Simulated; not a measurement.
# ThPb3, PBEsol: a self-consistent calculation at fixed positions

Program: an electronic-structure code (development build), plane waves with its own PAW datasets. The cell is a known structure type with other elements put in, at an estimated volume. It was generated, and needn't be a real material.

## Input

Lengths are in Å, energies in eV and positions fractional. Keys for the starting density, mixing and convergence are left out.

```yaml
crystal:
  lattice:
    - [5.003636, 0.0, 0.0]
    - [0.0, 5.003636, 0.0]
    - [0.0, 0.0, 5.003636]
  atoms:
    - { symbol: Th, position: [0.0, 0.0, 0.0] }
    - { symbol: Pb, position: [0.0, 0.5, 0.5] }
    - { symbol: Pb, position: [0.5, 0.0, 0.5] }
    - { symbol: Pb, position: [0.5, 0.5, 0.0] }
kpoints:
  mp_grid: { grid: [4, 4, 4], shift: [0.0, 0.0, 0.0] }
magnetization:
  spin_polarized: false
scf:
  occupations: { method: methfessel_paxton, width: 0.0976 }
  lower_state_search: "off"
hamiltonian:
  pseudopotentials: { kind: paw }
  xc: pbesol
basis:
  ecutwfc: 420
```

## Result

- Free energy: -48321.7429 eV per cell, -12080.4357 eV per atom (its zero depends on the PAW datasets)
- Energy extrapolated to zero smearing: -48321.7416 eV per cell
- Valence electrons: 54
- k-points at the start of the run: 10
- Spin: not polarised

Electrons near each atom are the smooth valence density's integral over a sphere (radii in Å: Th 1.40, Pb 1.40). The spheres may overlap, only waves up to 11 Å⁻¹ are summed, and the values aren't ionic charges.

| Atom | Electrons |
|---|---|
| Th 1 | 8.44 |
| Pb 2 | 12.04 |
| Pb 3 | 12.04 |
| Pb 4 | 12.04 |

Long-wave Fourier components of the smooth valence density, as its integral over the cell times exp(-iG·r), in electrons:

| h k l | d, Å | Re | Im |
|---|---|---|---|
| 0 0 1 | 5.004 | -3.27 | 0.00 |
| 0 1 0 | 5.004 | -3.27 | 0.00 |
| 1 0 0 | 5.004 | -3.27 | 0.00 |
| 0 1 1 | 3.538 | -3.77 | 0.00 |
| 0 1 -1 | 3.538 | -3.77 | 0.00 |
| 1 0 1 | 3.538 | -3.77 | 0.00 |
| 1 0 -1 | 3.538 | -3.77 | 0.00 |
| 1 1 0 | 3.538 | -3.77 | 0.00 |
| 1 -1 0 | 3.538 | -3.77 | 0.00 |
| 1 1 1 | 2.889 | 25.0 | 0.00 |
| 1 1 -1 | 2.889 | 25.0 | 0.00 |
| 1 -1 1 | 2.889 | 25.0 | 0.00 |
| 1 -1 -1 | 2.889 | 25.0 | 0.00 |
| 0 0 2 | 2.502 | 20.4 | 0.00 |

This state isn't known to be the ground state.
